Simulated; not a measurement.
# Rb3F6Bi, a composed functional: a self-consistent calculation at fixed positions

Program: an electronic-structure code (development build), plane waves with its own PAW datasets. The cell is a known structure type with other elements put in, at an estimated volume. It was generated, and needn't be a real material.

## Input

Lengths are in Å, energies in eV and positions fractional. Keys for the starting density, mixing and convergence are left out.

```yaml
crystal:
  lattice:
    - [0.0, 6.65784, 0.0]
    - [6.65784, 0.0, 0.0]
    - [3.32892, 3.32892, -4.807307]
  atoms:
    - { symbol: Rb, position: [0.5, 0.5, 0.0] }
    - { symbol: F, position: [0.21, 0.21, 0.58] }
    - { symbol: F, position: [0.79, 0.79, 0.42] }
    - { symbol: Rb, position: [0.75, 0.25, 0.5] }
    - { symbol: Rb, position: [0.25, 0.75, 0.5] }
    - { symbol: F, position: [0.0, 0.29, 0.0] }
    - { symbol: F, position: [0.29, 0.0, 0.0] }
    - { symbol: F, position: [0.0, 0.71, 0.0] }
    - { symbol: F, position: [0.71, 0.0, 0.0] }
    - { symbol: Bi, position: [0.0, 0.0, 0.0] }
kpoints:
  mp_grid: { grid: [2, 2, 2], shift: [0, 0, 0] }
magnetization:
  spin_polarized: false
scf:
  occupations: { method: fermi_dirac }
hamiltonian:
  pseudopotentials: { kind: paw }
  xc:
    exchange: pbe
    correlation: pbe
    exx: { coeff: 0.401, omega: 0.155 }
basis:
  ecutwfc: 420
```

## Result

The hybrid ran on the mesh above. Its free energy and density were then corrected to a 4×4×4 mesh, by adding the change that a PBE run showed between the two meshes.

- Free energy: -27068.6350 eV per cell, -2706.8635 eV per atom (its zero depends on the PAW datasets)
- Valence electrons: 84
- k-points at the start of the run: 4
- Spin: not polarised

Electrons near each atom are the smooth valence density's integral over a sphere (radii in Å: Rb 1.40, F 0.96, Bi 1.40). The spheres may overlap, only waves up to 11 Å⁻¹ are summed, and the values aren't ionic charges.

| Atom | Electrons |
|---|---|
| Rb 1 | 7.44 |
| F 2 | 6.82 |
| F 3 | 6.82 |
| Rb 4 | 7.46 |
| Rb 5 | 7.46 |
| F 6 | 6.87 |
| F 7 | 6.87 |
| F 8 | 6.87 |
| F 9 | 6.87 |
| Bi 10 | 13.92 |

Long-wave Fourier components of the smooth valence density, as its integral over the cell times exp(-iG·r), in electrons:

| h k l | d, Å | Re | Im |
|---|---|---|---|
| 0 1 0 | 5.474 | 18.5 | 0.00 |
| 1 0 0 | 5.474 | 18.5 | 0.00 |
| 0 1 1 | 5.474 | 18.5 | 0.00 |
| 1 0 1 | 5.474 | 18.5 | 0.00 |
| 0 0 1 | 4.807 | 19.5 | 0.00 |
| 1 1 1 | 4.708 | 11.2 | 0.00 |
| 1 -1 0 | 4.708 | 11.2 | 0.00 |
| 1 1 0 | 3.364 | 6.78 | 0.00 |
| 1 -1 1 | 3.364 | 6.78 | 0.00 |
| 1 -1 -1 | 3.364 | 6.78 | 0.00 |
| 1 1 2 | 3.364 | 6.78 | 0.00 |
| 0 2 1 | 3.329 | 36.2 | 0.00 |
| 2 0 1 | 3.329 | 36.2 | 0.00 |
| 0 1 2 | 2.888 | 4.36 | 0.00 |

This state isn't known to be the ground state.
